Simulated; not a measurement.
# Mn6As4Zn2Sr2In2, LDA: a self-consistent calculation at fixed positions

Program: an electronic-structure code (development build), plane waves with its own PAW datasets. The cell is a stack of two films. It was generated, and needn't be a real material.

## Input

Lengths are in Å, energies in eV and positions fractional. Keys for the starting density, mixing and convergence are left out.

```yaml
crystal:
  lattice:
    - [4.59934, 0.055432, 0.099883]
    - [0.090677, 6.831565, 0.183854]
    - [0.273178, 0.307392, 12.385614]
  atoms:
    - { symbol: Mn, position: [0.123219, 0.138595, 0.053433], spin: 4.5 }
    - { symbol: Mn, position: [0.631668, 0.12299, 0.300647], spin: 4.5 }
    - { symbol: Mn, position: [0.632689, 0.365372, 0.129239], spin: 4.5 }
    - { symbol: Mn, position: [0.126742, 0.400246, 0.379022], spin: -4.5 }
    - { symbol: As, position: [0.145913, 0.548673, 0.038903] }
    - { symbol: As, position: [0.668786, 0.526194, 0.313487] }
    - { symbol: As, position: [0.623647, 0.011011, 0.140086] }
    - { symbol: As, position: [0.16232, 0.003664, 0.375643] }
    - { symbol: Zn, position: [0.172349, 0.76522, 0.203822] }
    - { symbol: Zn, position: [0.634271, 0.75908, 0.472117] }
    - { symbol: Mn, position: [0.404859, 0.232549, 0.874641], spin: -4.5 }
    - { symbol: Mn, position: [0.87476, 0.241282, 0.659543], spin: -4.5 }
    - { symbol: Sr, position: [0.379044, 0.921839, 0.63185] }
    - { symbol: Sr, position: [0.891492, 0.547828, 0.85335] }
    - { symbol: In, position: [0.387441, 0.476161, 0.660146] }
    - { symbol: In, position: [0.869064, 0.018667, 0.869441] }
kpoints:
  mp_grid: { grid: [4, 3, 2], shift: [0.0, 0.0, 0.5] }
magnetization:
  spin_polarized: true
scf:
  occupations: { method: fermi_dirac }
hamiltonian:
  pseudopotentials: { kind: paw }
  xc: lda
basis:
  ecutwfc: 420
```

## Result

- Free energy: -66428.3460 eV per cell, -4151.7716 eV per atom (its zero depends on the PAW datasets)
- Energy extrapolated to zero smearing: -66428.1679 eV per cell
- Valence electrons: 220
- k-points at the start of the run: 12
- Spin: collinear

Electrons near each atom are the smooth valence density's integral over a sphere (radii in Å: Mn 1.40, As 1.40, Zn 1.40, Sr 1.40, In 1.40). The spheres may overlap, only waves up to 11 Å⁻¹ are summed, and the values aren't ionic charges. The spin moments are the program's own, from other spheres that don't overlap.

| Atom | Electrons | Spin moment, μB |
|---|---|---|
| Mn 1 | 14.11 | 3.50 |
| Mn 2 | 14.49 | 2.88 |
| Mn 3 | 14.17 | -3.39 |
| Mn 4 | 13.96 | -3.78 |
| As 5 | 14.02 | 0.01 |
| As 6 | 14.13 | 0.02 |
| As 7 | 14.33 | -0.02 |
| As 8 | 14.00 | -0.03 |
| Zn 9 | 11.00 | 0.00 |
| Zn 10 | 11.14 | -0.01 |
| Mn 11 | 14.11 | -3.52 |
| Mn 12 | 13.98 | -3.78 |
| Sr 13 | 8.14 | 0.01 |
| Sr 14 | 8.18 | 0.00 |
| In 15 | 11.55 | 0.06 |
| In 16 | 11.57 | 0.02 |

Long-wave Fourier components of the smooth valence density, as its integral over the cell times exp(-iG·r), in electrons:

| h k l | d, Å | Re | Im |
|---|---|---|---|
| 0 0 1 | 12.364 | 11.6 | -34.3 |
| 0 1 0 | 6.824 | 2.60 | -35.6 |
| 0 0 2 | 6.182 | -13.3 | 3.02 |
| 0 1 1 | 6.107 | 11.0 | -20.3 |
| 0 1 -1 | 5.849 | -4.53 | -12.1 |
| 0 1 2 | 4.702 | 0.35 | 11.0 |
| 1 0 0 | 4.595 | -4.08 | 0.85 |
| 0 1 -2 | 4.470 | -2.12 | 5.33 |
| 1 0 1 | 4.369 | 13.1 | 2.39 |
| 1 0 -1 | 4.248 | 5.36 | -11.7 |
| 0 0 3 | 4.122 | 21.5 | -13.3 |
| 1 1 0 | 3.854 | 5.70 | 4.62 |
| 1 -1 0 | 3.770 | -7.29 | 2.56 |
| 1 0 2 | 3.766 | 14.8 | -7.28 |

This state isn't known to be the ground state.
